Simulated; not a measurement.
# Cs2Te6Ge3, PBE: a self-consistent calculation at fixed positions

Program: an electronic-structure code (development build), plane waves with its own PAW datasets. The cell is a known structure type with other elements put in, then strained and with its atoms displaced. It was generated, and needn't be a real material.

## Input

Lengths are in Å, energies in eV and positions fractional. Keys for the starting density, mixing and convergence are left out.

```yaml
crystal:
  lattice:
    - [2.216342, 3.823201, -0.001166]
    - [-2.218217, 3.824283, -0.004153]
    - [0.01505, -2.563993, 21.416364]
  atoms:
    - { symbol: Cs, position: [0.990334, 0.973432, 0.990952] }
    - { symbol: Te, position: [0.078997, 0.050278, 0.277241] }
    - { symbol: Te, position: [0.333768, 0.430319, 0.090811] }
    - { symbol: Te, position: [0.587393, 0.62052, 0.907049] }
    - { symbol: Cs, position: [0.26579, 0.259185, 0.828509] }
    - { symbol: Te, position: [0.937689, 0.92739, 0.73271] }
    - { symbol: Te, position: [0.87942, 0.738794, 0.440376] }
    - { symbol: Ge, position: [0.773102, 0.693119, 0.176091] }
    - { symbol: Ge, position: [0.428734, 0.450467, 0.341528] }
    - { symbol: Te, position: [0.157946, 0.195538, 0.56407] }
    - { symbol: Ge, position: [0.498907, 0.577703, 0.658019] }
kpoints:
  mp_grid: { grid: [5, 5, 1], shift: [0.5, 0.5, 0.5] }
magnetization:
  spin_polarized: false
scf:
  occupations: { method: fermi_dirac }
  lower_state_search: "off"
hamiltonian:
  pseudopotentials: { kind: paw }
  xc: pbe
basis:
  ecutwfc: 420
```

## Result

- Free energy: -66102.8724 eV per cell, -6009.3520 eV per atom (its zero depends on the PAW datasets)
- Energy extrapolated to zero smearing: -66102.6773 eV per cell
- Valence electrons: 156
- k-points at the start of the run: 13
- Spin: not polarised

Electrons near each atom are the smooth valence density's integral over a sphere (radii in Å: Cs 1.40, Te 1.40, Ge 1.40). The spheres may overlap, only waves up to 11 Å⁻¹ are summed, and the values aren't ionic charges.

| Atom | Electrons |
|---|---|
| Cs 1 | 6.83 |
| Te 2 | 14.02 |
| Te 3 | 14.08 |
| Te 4 | 14.37 |
| Cs 5 | 6.85 |
| Te 6 | 14.11 |
| Te 7 | 13.85 |
| Ge 8 | 12.39 |
| Ge 9 | 12.53 |
| Te 10 | 13.88 |
| Ge 11 | 12.47 |

Long-wave Fourier components of the smooth valence density, as its integral over the cell times exp(-iG·r), in electrons:

| h k l | d, Å | Re | Im |
|---|---|---|---|
| 0 0 1 | 21.415 | -3.15 | -3.45 |
| 0 0 2 | 10.707 | -10.5 | -1.68 |
| 0 0 3 | 7.138 | 8.32 | 2.27 |
| 0 0 4 | 5.354 | -11.4 | 4.02 |
| 0 0 5 | 4.283 | -19.4 | 6.18 |
| 0 1 0 | 3.830 | -14.1 | 13.3 |
| 1 0 0 | 3.829 | 4.17 | -4.77 |
| 1 1 -1 | 3.817 | -6.53 | -7.57 |
| 0 1 -1 | 3.811 | -6.53 | -2.16 |
| 1 0 -1 | 3.808 | -10.6 | 8.77 |
| 1 1 0 | 3.796 | 10.9 | 1.02 |
| 1 0 1 | 3.731 | -14.6 | -0.39 |
| 0 1 1 | 3.731 | -8.84 | 10.2 |
| 1 1 -2 | 3.721 | -16.9 | -5.64 |

This state isn't known to be the ground state.
